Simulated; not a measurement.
# Rb2Pt3S4, a composed functional: a self-consistent calculation at fixed positions

Program: an electronic-structure code (development build), plane waves with its own PAW datasets. The cell is a slab in vacuum. It was generated, and needn't be a real material.

## Input

Lengths are in Å, energies in eV and positions fractional. Keys for the starting density, mixing and convergence are left out.

```yaml
crystal:
  lattice:
    - [6.275569, 0.0, 0.0]
    - [3.02782, 5.370865, 0.0]
    - [0.0, 0.0, 21.12766036]
  atoms:
    - { symbol: Rb, position: [0.738078, 0.250135, 0.4023162] }
    - { symbol: Rb, position: [0.722651, 0.228173, 0.5976838] }
    - { symbol: Pt, position: [0.231189, 0.736603, 0.50296238] }
    - { symbol: S, position: [0.399016, 0.901153, 0.57168186] }
    - { symbol: S, position: [0.061937, 0.566321, 0.57788184] }
    - { symbol: S, position: [0.078668, 0.561305, 0.42303088] }
    - { symbol: S, position: [0.411531, 0.918039, 0.42493633] }
    - { symbol: Pt, position: [0.741398, 0.730794, 0.50025412] }
    - { symbol: Pt, position: [0.2331, 0.245321, 0.49753531] }
kpoints:
  mp_grid: { grid: [4, 4, 1], shift: [0.0, 0.0, 0.0] }
magnetization:
  spin_polarized: false
scf:
  occupations: { method: fermi_dirac }
  lower_state_search: "off"
hamiltonian:
  pseudopotentials: { kind: paw }
  xc: { exchange: pbe, correlation: pbe }
efield:
  axis: 3
  dipole_correction: true
basis:
  ecutwfc: 420
```

## Result

- Free energy: -47717.9423 eV per cell, -5301.9936 eV per atom (its zero depends on the PAW datasets)
- Energy extrapolated to zero smearing: -47717.9405 eV per cell
- Valence electrons: 96
- k-points at the start of the run: 10
- Spin: not polarised

Electrons near each atom are the smooth valence density's integral over a sphere (radii in Å: Rb 1.40, Pt 1.40, S 1.32). The spheres may overlap, only waves up to 11 Å⁻¹ are summed, and the values aren't ionic charges.

| Atom | Electrons |
|---|---|
| Rb 1 | 7.44 |
| Rb 2 | 7.44 |
| Pt 3 | 17.06 |
| S 4 | 5.48 |
| S 5 | 5.41 |
| S 6 | 5.44 |
| S 7 | 5.39 |
| Pt 8 | 17.06 |
| Pt 9 | 17.17 |

Long-wave Fourier components of the smooth valence density, as its integral over the cell times exp(-iG·r), in electrons:

| h k l | d, Å | Re | Im |
|---|---|---|---|
| 0 0 1 | 21.128 | -88.9 | 0.00 |
| 0 0 2 | 10.564 | 70.5 | -0.05 |
| 0 0 3 | 7.043 | -48.0 | 0.17 |
| 1 0 0 | 5.467 | 1.66 | -11.1 |
| 0 1 0 | 5.371 | -2.50 | 10.5 |
| 1 1 0 | 5.370 | -12.1 | -0.69 |
| 1 0 1 | 5.292 | -1.81 | 12.2 |
| 1 0 -1 | 5.292 | -1.72 | 12.4 |
| 0 0 4 | 5.282 | 29.0 | -0.35 |
| 0 1 1 | 5.205 | 1.68 | -11.4 |
| 0 1 -1 | 5.205 | 3.24 | -12.1 |
| 1 1 1 | 5.205 | 12.3 | 1.61 |
| 1 1 -1 | 5.205 | 13.9 | 0.48 |
| 1 0 2 | 4.855 | 2.08 | -15.0 |

This state isn't known to be the ground state.
